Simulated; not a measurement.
# Ti2O4, a composed functional: a self-consistent calculation at fixed positions

Program: an electronic-structure code (development build), plane waves with its own PAW datasets. The cell is strained, with displaced atoms. It was generated, and needn't be a real material.

## Input

Lengths are in Å, energies in eV and positions fractional. Keys for the starting density, mixing and convergence are left out.

```yaml
crystal:
  lattice:
    - [-1.91335216, 1.90509632, 4.83238145]
    - [1.91712942, -1.92026784, 4.83991314]
    - [1.92108332, 1.927999, -4.83841177]
  atoms:
    - { symbol: Ti, position: [0.99748434, 0.99458643, 0.98269237], spin: 1.0 }
    - { symbol: Ti, position: [0.7481355, 0.25493539, 0.49780292], spin: 1.0 }
    - { symbol: O, position: [0.17871192, 0.18399976, 0.99805989], spin: 0.0 }
    - { symbol: O, position: [0.95031889, 0.44440044, 0.532625], spin: 0.0 }
    - { symbol: O, position: [0.58246676, 0.06727176, 0.50465334], spin: 0.0 }
    - { symbol: O, position: [0.80895029, 0.82253047, 0.00018719], spin: 0.0 }
kpoints:
  mp_grid: { grid: [3, 3, 4], shift: [0, 0, 0] }
magnetization:
  spin_polarized: true
scf:
  occupations: { method: fermi_dirac }
hamiltonian:
  pseudopotentials: { kind: paw }
  xc: { preset: r2scan0, exx: 0.18 }
basis:
  ecutwfc: 500
```

## Result

The hybrid ran on the mesh above. Its free energy and density were then corrected to a 5×5×7 mesh, by adding the change that an r2SCAN run showed between the two meshes.

- Free energy: -7286.7836 eV per cell, -1214.4639 eV per atom (its zero depends on the PAW datasets)
- Valence electrons: 48
- k-points at the start of the run: 19
- Spin: collinear, with every site's spin moment under 0.01 μB

Electrons near each atom are the smooth valence density's integral over a sphere (radii in Å: Ti 1.40, O 0.95). The spheres may overlap, only waves up to 11 Å⁻¹ are summed, and the values aren't ionic charges.

| Atom | Electrons |
|---|---|
| Ti 1 | 12.31 |
| Ti 2 | 12.54 |
| O 3 | 5.92 |
| O 4 | 5.90 |
| O 5 | 5.91 |
| O 6 | 5.86 |

Long-wave Fourier components of the smooth valence density, as its integral over the cell times exp(-iG·r), in electrons:

| h k l | d, Å | Re | Im |
|---|---|---|---|
| 1 1 -1 | 4.836 | -0.46 | -0.48 |
| 0 1 0 | 3.568 | 11.8 | -11.5 |
| 0 1 -1 | 3.567 | 12.1 | 11.8 |
| 1 0 -1 | 3.567 | 11.9 | -13.4 |
| 1 0 0 | 3.560 | 12.2 | 12.2 |
| 0 0 1 | 2.718 | 0.05 | 1.67 |
| 1 -1 0 | 2.707 | 0.00 | 0.67 |
| 1 2 -2 | 2.471 | -2.52 | 1.04 |
| 1 2 -1 | 2.470 | -1.65 | -1.66 |
| 2 1 -2 | 2.468 | -1.39 | -3.05 |
| 2 1 -1 | 2.463 | -0.67 | 0.93 |
| 2 2 -2 | 2.418 | 9.17 | -1.01 |
| 1 1 -2 | 2.371 | 2.23 | -1.70 |
| 1 1 0 | 2.368 | 1.37 | 0.82 |

This state isn't known to be the ground state. A hybrid can settle in a wrong state on a partly filled d or f shell, so these values are doubtful.
